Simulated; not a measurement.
# P2Y2, r2SCAN: a self-consistent calculation at fixed positions

Program: an electronic-structure code (development build), plane waves with its own PAW datasets. The cell is strained, with displaced atoms. It was generated, and needn't be a real material.

## Input

Lengths are in Å, energies in eV and positions fractional. Keys for the starting density, mixing and convergence are left out.

```yaml
crystal:
  lattice:
    - [-2.849443, -0.030093, 2.78658]
    - [2.83184, -0.011422, 2.768977]
    - [0.018671, 5.679108, -0.041514]
  atoms:
    - { symbol: P, position: [0.980589, 0.981992, 0.985271] }
    - { symbol: P, position: [0.497177, 0.538784, 0.499404] }
    - { symbol: "Y", position: [0.017762, 0.003025, 0.498739] }
    - { symbol: "Y", position: [0.475169, 0.500029, 0.996582] }
kpoints:
  mp_grid: { grid: [5, 5, 3], shift: [0.0, 0.0, 0.0] }
magnetization:
  spin_polarized: false
scf:
  occupations: { method: fermi_dirac }
  lower_state_search: "off"
hamiltonian:
  pseudopotentials: { kind: paw }
  xc: r2scan
basis:
  ecutwfc: 500
```

## Result

- Free energy: -9245.1284 eV per cell, -2311.2821 eV per atom (its zero depends on the PAW datasets)
- Energy extrapolated to zero smearing: -9245.1223 eV per cell
- Valence electrons: 32
- k-points at the start of the run: 38
- Spin: not polarised

Electrons near each atom are the smooth valence density's integral over a sphere (radii in Å: P 1.39, Y 1.40). The spheres may overlap, only waves up to 11 Å⁻¹ are summed, and the values aren't ionic charges.

| Atom | Electrons |
|---|---|
| P 1 | 4.70 |
| P 2 | 4.71 |
| Y 3 | 8.89 |
| Y 4 | 8.87 |

Long-wave Fourier components of the smooth valence density, as its integral over the cell times exp(-iG·r), in electrons:

| h k l | d, Å | Re | Im |
|---|---|---|---|
| 0 0 1 | 5.678 | -0.02 | 0.47 |
| 1 0 0 | 3.984 | 0.03 | -1.54 |
| 0 1 0 | 3.960 | 0.07 | 0.95 |
| 1 0 -1 | 3.285 | -6.93 | 0.01 |
| 0 1 -1 | 3.257 | -7.07 | -0.23 |
| 0 1 1 | 3.239 | -7.10 | -0.13 |
| 1 0 1 | 3.239 | -6.91 | 0.11 |
| 1 -1 0 | 2.841 | 12.9 | 0.76 |
| 0 0 2 | 2.839 | 13.1 | 0.61 |
| 1 1 0 | 2.777 | 12.4 | 0.13 |
| 1 -1 -1 | 2.547 | 0.03 | 0.56 |
| 1 -1 1 | 2.534 | -0.01 | 0.88 |
| 1 1 -1 | 2.510 | 0.01 | 1.53 |
| 1 1 1 | 2.481 | -0.07 | 1.79 |

This state isn't known to be the ground state.
